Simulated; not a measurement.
# As6Zn6Cu3O24, a composed functional +U: a self-consistent calculation at fixed positions

Program: an electronic-structure code (development build), plane waves with its own PAW datasets. The cell is a slab in vacuum. It was generated, and needn't be a real material.

## Input

Lengths are in Å, energies in eV and positions fractional. Keys for the starting density, mixing and convergence are left out.

```yaml
crystal:
  lattice:
    - [5.43818, 0.0, 0.0]
    - [-2.042042, -6.299651, 0.0]
    - [0.0, 0.0, 24.625231]
  atoms:
    - { symbol: As, position: [0.786661, 0.221655, 0.167446] }
    - { symbol: As, position: [0.423352, 0.200578, 0.352711] }
    - { symbol: As, position: [0.024936, 0.132781, 0.546431] }
    - { symbol: As, position: [0.827675, 0.729651, 0.023986] }
    - { symbol: As, position: [0.409485, 0.671261, 0.21914] }
    - { symbol: As, position: [0.003453, 0.601154, 0.407804] }
    - { symbol: Zn, position: [0.62365, 0.173773, 0.046946] }
    - { symbol: Zn, position: [0.254735, 0.130155, 0.237874] }
    - { symbol: Zn, position: [0.842735, 0.078213, 0.430257] }
    - { symbol: Zn, position: [0.947503, 0.769802, 0.14602] }
    - { symbol: Zn, position: [0.562332, 0.723456, 0.339802] }
    - { symbol: Zn, position: [0.163352, 0.660512, 0.531159] }
    - { symbol: Cu, position: [0.302406, 0.466236, 0.092601] }
    - { symbol: Cu, position: [0.897177, 0.411803, 0.278727] }
    - { symbol: Cu, position: [0.519102, 0.366023, 0.476338] }
    - { symbol: O, position: [0.548615, 0.123519, 0.122304] }
    - { symbol: O, position: [0.141226, 0.074947, 0.312919] }
    - { symbol: O, position: [0.74188, 0.026813, 0.508715] }
    - { symbol: O, position: [0.066907, 0.821845, 0.071885] }
    - { symbol: O, position: [0.652205, 0.780526, 0.260029] }
    - { symbol: O, position: [0.271813, 0.730992, 0.455459] }
    - { symbol: O, position: [0.050315, 0.335613, 0.036613] }
    - { symbol: O, position: [0.669678, 0.280271, 0.223895] }
    - { symbol: O, position: [0.252478, 0.227572, 0.419252] }
    - { symbol: O, position: [0.558398, 0.639147, 0.15525] }
    - { symbol: O, position: [0.151325, 0.554732, 0.345923] }
    - { symbol: O, position: [0.750977, 0.536052, 0.537681] }
    - { symbol: O, position: [0.978791, 0.45606, 0.142367] }
    - { symbol: O, position: [0.591922, 0.421541, 0.334269] }
    - { symbol: O, position: [0.202131, 0.358616, 0.521879] }
    - { symbol: O, position: [0.571589, 0.484208, 0.053868] }
    - { symbol: O, position: [0.198176, 0.4341, 0.244105] }
    - { symbol: O, position: [0.817206, 0.380169, 0.436631] }
    - { symbol: O, position: [0.977746, 0.062336, 0.175782] }
    - { symbol: O, position: [0.591396, 0.030572, 0.364667] }
    - { symbol: O, position: [0.179542, 0.966903, 0.555161] }
    - { symbol: O, position: [0.621496, 0.851377, 0.017178] }
    - { symbol: O, position: [0.241638, 0.82996, 0.208892] }
    - { symbol: O, position: [0.829973, 0.774285, 0.400558] }
kpoints:
  mp_grid: { grid: [4, 3, 1], shift: [0.5, 0.0, 0.0] }
magnetization:
  spin_polarized: false
scf:
  occupations: { method: fermi_dirac }
  lower_state_search: "off"
hamiltonian:
  pseudopotentials: { kind: paw }
  xc:
    exchange: { pbe: { weight: 1.0, kappa: 0.789, mu: 0.2366 } }
    correlation: lyp
  hubbard:
    projectors: all-electron-ortho-atomic
    sites:
      - { species: Cu, l: d, u_eff: 4.64 }
      - { species: O, l: p, u_eff: 6.17 }
basis:
  ecutwfc: 420
```

## Result

- Free energy: -82626.2715 eV per cell, -2118.6223 eV per atom (its zero depends on the PAW datasets)
- Energy extrapolated to zero smearing: -82626.0763 eV per cell
- Valence electrons: 363
- k-points at the start of the run: 6
- Spin: not polarised

Electrons near each atom are the smooth valence density's integral over a sphere (radii in Å: As 1.40, Zn 1.40, Cu 1.40, O 0.95). The spheres may overlap, only waves up to 11 Å⁻¹ are summed, and the values aren't ionic charges.

| Atom | Electrons |
|---|---|
| As 1 | 16.89 |
| As 2 | 16.52 |
| As 3 | 16.27 |
| As 4 | 15.58 |
| As 5 | 16.64 |
| As 6 | 15.93 |
| Zn 7 | 11.06 |
| Zn 8 | 11.37 |
| Zn 9 | 11.34 |
| Zn 10 | 11.47 |
| Zn 11 | 11.35 |
| Zn 12 | 11.17 |
| Cu 13 | 18.93 |
| Cu 14 | 18.93 |
| Cu 15 | 18.67 |
| O 16 | 5.86 |
| O 17 | 5.72 |
| O 18 | 5.71 |
| O 19 | 5.76 |
| O 20 | 5.87 |
| O 21 | 5.68 |
| O 22 | 5.43 |
| O 23 | 5.96 |
| O 24 | 5.70 |
| O 25 | 5.75 |
| O 26 | 5.72 |
| O 27 | 5.41 |
| O 28 | 5.86 |
| O 29 | 6.07 |
| O 30 | 5.90 |
| O 31 | 5.77 |
| O 32 | 5.88 |
| O 33 | 5.94 |
| O 34 | 5.86 |
| O 35 | 5.88 |
| O 36 | 5.88 |
| O 37 | 5.87 |
| O 38 | 5.96 |
| O 39 | 5.85 |

Eigenvalues of the Hubbard occupation matrices (for one spin):

- Cu 13 3d: 0.68 0.98 0.99 0.99 1.00
- Cu 14 3d: 0.75 0.98 1.00 1.00 1.00
- Cu 15 3d: 0.72 0.98 1.00 1.00 1.00
- O 16 2p: 0.76 0.91 0.94
- O 17 2p: 0.72 0.89 0.95
- O 18 2p: 0.70 0.89 0.94
- O 19 2p: 0.72 0.90 0.93
- O 20 2p: 0.77 0.90 0.93
- O 21 2p: 0.70 0.91 0.95
- O 22 2p: 0.51 0.95 0.97
- O 23 2p: 0.79 0.89 0.94
- O 24 2p: 0.74 0.88 0.96
- O 25 2p: 0.74 0.90 0.95
- O 26 2p: 0.71 0.89 0.95
- O 27 2p: 0.52 0.94 0.98
- O 28 2p: 0.77 0.89 0.95
- O 29 2p: 0.80 0.90 0.93
- O 30 2p: 0.76 0.88 0.94
- O 31 2p: 0.71 0.89 0.96
- O 32 2p: 0.75 0.90 0.95
- O 33 2p: 0.77 0.89 0.95
- O 34 2p: 0.76 0.91 0.95
- O 35 2p: 0.76 0.91 0.94
- O 36 2p: 0.76 0.89 0.93
- O 37 2p: 0.77 0.89 0.91
- O 38 2p: 0.78 0.91 0.94
- O 39 2p: 0.75 0.91 0.95

Long-wave Fourier components of the smooth valence density, as its integral over the cell times exp(-iG·r), in electrons:

| h k l | d, Å | Re | Im |
|---|---|---|---|
| 0 0 1 | 24.625 | -44.4 | -190 |
| 0 0 2 | 12.313 | 38.8 | -21.2 |
| 0 0 3 | 8.208 | -33.6 | -34.6 |
| 0 1 0 | 6.300 | -37.1 | -22.6 |
| 0 0 4 | 6.156 | 26.4 | -27.1 |
| 0 1 1 | 6.103 | -13.8 | 48.3 |
| 0 1 -1 | 6.103 | 11.2 | -4.08 |
| 0 1 2 | 5.608 | 1.48 | -0.74 |
| 0 1 -2 | 5.608 | -5.83 | 0.39 |
| 1 0 0 | 5.173 | 9.94 | 11.4 |
| 1 0 1 | 5.063 | -4.40 | 23.5 |
| 1 0 -1 | 5.063 | -18.7 | 8.63 |
| 0 1 3 | 4.997 | 2.39 | 29.0 |
| 0 1 -3 | 4.997 | 0.46 | -1.23 |

This state isn't known to be the ground state.
